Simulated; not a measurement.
# FeSnF6, PBE: a self-consistent calculation at fixed positions

Program: an electronic-structure code (development build), plane waves with its own PAW datasets. The cell is a known structure type with other elements put in, then strained and with its atoms displaced. It was generated, and needn't be a real material.

## Input

Lengths are in Å, energies in eV and positions fractional. Keys for the starting density, mixing and convergence are left out.

```yaml
crystal:
  lattice:
    - [2.571988, 4.469519, 0.035117]
    - [-2.551957, 4.457954, -0.068386]
    - [-2.466468, 1.465022, 4.661332]
  atoms:
    - { symbol: Fe, position: [0.511486, 0.007353, 0.491007] }
    - { symbol: Sn, position: [0.001212, 0.977918, 0.990457] }
    - { symbol: F, position: [0.442924, 0.620523, 0.240278] }
    - { symbol: F, position: [0.019496, 0.181099, 0.245356] }
    - { symbol: F, position: [0.794502, 0.780824, 0.239213] }
    - { symbol: F, position: [0.591639, 0.439709, 0.731543] }
    - { symbol: F, position: [0.952326, 0.843185, 0.736052] }
    - { symbol: F, position: [0.197952, 0.23196, 0.719386] }
kpoints:
  mp_grid: { grid: [4, 5, 4], shift: [0.5, 0.5, 0.0] }
magnetization:
  spin_polarized: false
scf:
  occupations: { method: fermi_dirac }
  lower_state_search: "off"
hamiltonian:
  pseudopotentials: { kind: paw }
  xc: pbe
basis:
  ecutwfc: 420
```

## Result

- Free energy: -15351.4720 eV per cell, -1918.9340 eV per atom (its zero depends on the PAW datasets)
- Energy extrapolated to zero smearing: -15351.3385 eV per cell
- Valence electrons: 72
- k-points at the start of the run: 40
- Spin: not polarised

Electrons near each atom are the smooth valence density's integral over a sphere (radii in Å: Fe 1.40, Sn 1.40, F 0.96). The spheres may overlap, only waves up to 11 Å⁻¹ are summed, and the values aren't ionic charges.

| Atom | Electrons |
|---|---|
| Fe 1 | 14.70 |
| Sn 2 | 12.75 |
| F 3 | 6.66 |
| F 4 | 6.65 |
| F 5 | 6.70 |
| F 6 | 6.67 |
| F 7 | 6.74 |
| F 8 | 6.65 |

Long-wave Fourier components of the smooth valence density, as its integral over the cell times exp(-iG·r), in electrons:

| h k l | d, Å | Re | Im |
|---|---|---|---|
| 0 0 1 | 4.716 | -4.43 | -0.29 |
| 1 0 0 | 4.284 | 1.82 | 3.22 |
| 1 1 0 | 4.266 | 1.37 | -0.66 |
| 0 1 1 | 4.185 | 4.82 | 2.37 |
| 0 1 0 | 3.822 | 19.5 | 2.07 |
| 1 1 1 | 3.762 | 14.4 | 1.11 |
| 1 0 -1 | 3.716 | 17.7 | -1.96 |
| 1 0 1 | 2.812 | 21.1 | 1.45 |
| 1 1 -1 | 2.782 | 24.8 | -1.50 |
| 0 1 2 | 2.715 | 18.9 | 1.69 |
| 2 1 0 | 2.578 | 2.62 | 2.61 |
| 1 2 1 | 2.568 | 8.14 | -1.81 |
| 1 -1 -1 | 2.561 | 1.79 | -3.12 |
| 0 1 -1 | 2.427 | -9.24 | 3.45 |

This state isn't known to be the ground state.
